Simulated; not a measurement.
# NdN2, a composed functional +U: a self-consistent calculation at fixed positions

Program: an electronic-structure code (development build), plane waves with its own PAW datasets. The cell is a known structure type with other elements put in, then strained and with its atoms displaced. It was generated, and needn't be a real material.

## Input

Lengths are in Å, energies in eV and positions fractional. Keys for the starting density, mixing and convergence are left out.

```yaml
crystal:
  lattice:
    - [0.013564, 2.814999, 2.843448]
    - [2.875052, -0.020602, 2.877615]
    - [2.845933, 2.820047, 0.008517]
  atoms:
    - { symbol: Nd, position: [0.989567, 0.015596, 0.012397] }
    - { symbol: "N", position: [0.240035, 0.260832, 0.256554] }
    - { symbol: "N", position: [0.774217, 0.741106, 0.766233] }
kpoints:
  mp_grid: { grid: [6, 5, 6], shift: [0.0, 0.5, 0.5] }
magnetization:
  spin_polarized: false
scf:
  occupations: { method: fermi_dirac }
hamiltonian:
  pseudopotentials: { kind: paw }
  xc:
    exchange: { pbe: { weight: 1.0, kappa: 0.625, mu: 0.2437 } }
    correlation: pbesol
  hubbard: { projectors: atomic, sites: [{ species: Nd, l: f, u_eff: 2.51 }] }
basis:
  ecutwfc: 420
```

## Result

- Free energy: -8129.7893 eV per cell, -2709.9298 eV per atom (its zero depends on the PAW datasets)
- Energy extrapolated to zero smearing: -8129.7357 eV per cell
- Valence electrons: 24
- k-points at the start of the run: 90
- Spin: not polarised

Electrons near each atom are the smooth valence density's integral over a sphere (radii in Å: Nd 1.40, N 1.02). The spheres may overlap, only waves up to 11 Å⁻¹ are summed, and the values aren't ionic charges.

| Atom | Electrons |
|---|---|
| Nd 1 | 11.55 |
| N 2 | 4.56 |
| N 3 | 4.56 |

Eigenvalues of the Hubbard occupation matrices (for one spin):

- Nd 1 4f: 0.04 0.05 0.05 0.10 0.11 0.45 0.87

Long-wave Fourier components of the smooth valence density, as its integral over the cell times exp(-iG·r), in electrons:

| h k l | d, Å | Re | Im |
|---|---|---|---|
| 0 1 0 | 3.318 | 6.81 | -0.71 |
| 1 1 1 | 3.286 | 6.62 | -0.73 |
| 0 0 1 | 3.274 | 7.41 | -0.58 |
| 1 0 0 | 3.266 | 7.93 | 0.44 |
| 1 1 0 | 2.856 | -0.40 | 0.13 |
| 0 1 1 | 2.853 | -0.49 | -0.57 |
| 1 0 1 | 2.828 | -0.36 | 0.68 |
| 1 2 1 | 2.034 | 7.17 | -1.18 |
| 0 1 -1 | 2.018 | 7.22 | 0.21 |
| 1 -1 0 | 2.014 | 7.06 | 0.35 |
| 1 0 -1 | 2.004 | 7.08 | 0.55 |
| 1 1 2 | 2.003 | 6.96 | -1.35 |
| 2 1 1 | 2.001 | 6.92 | -0.79 |
| 1 2 0 | 1.733 | 1.93 | -0.23 |

This state isn't known to be the ground state.
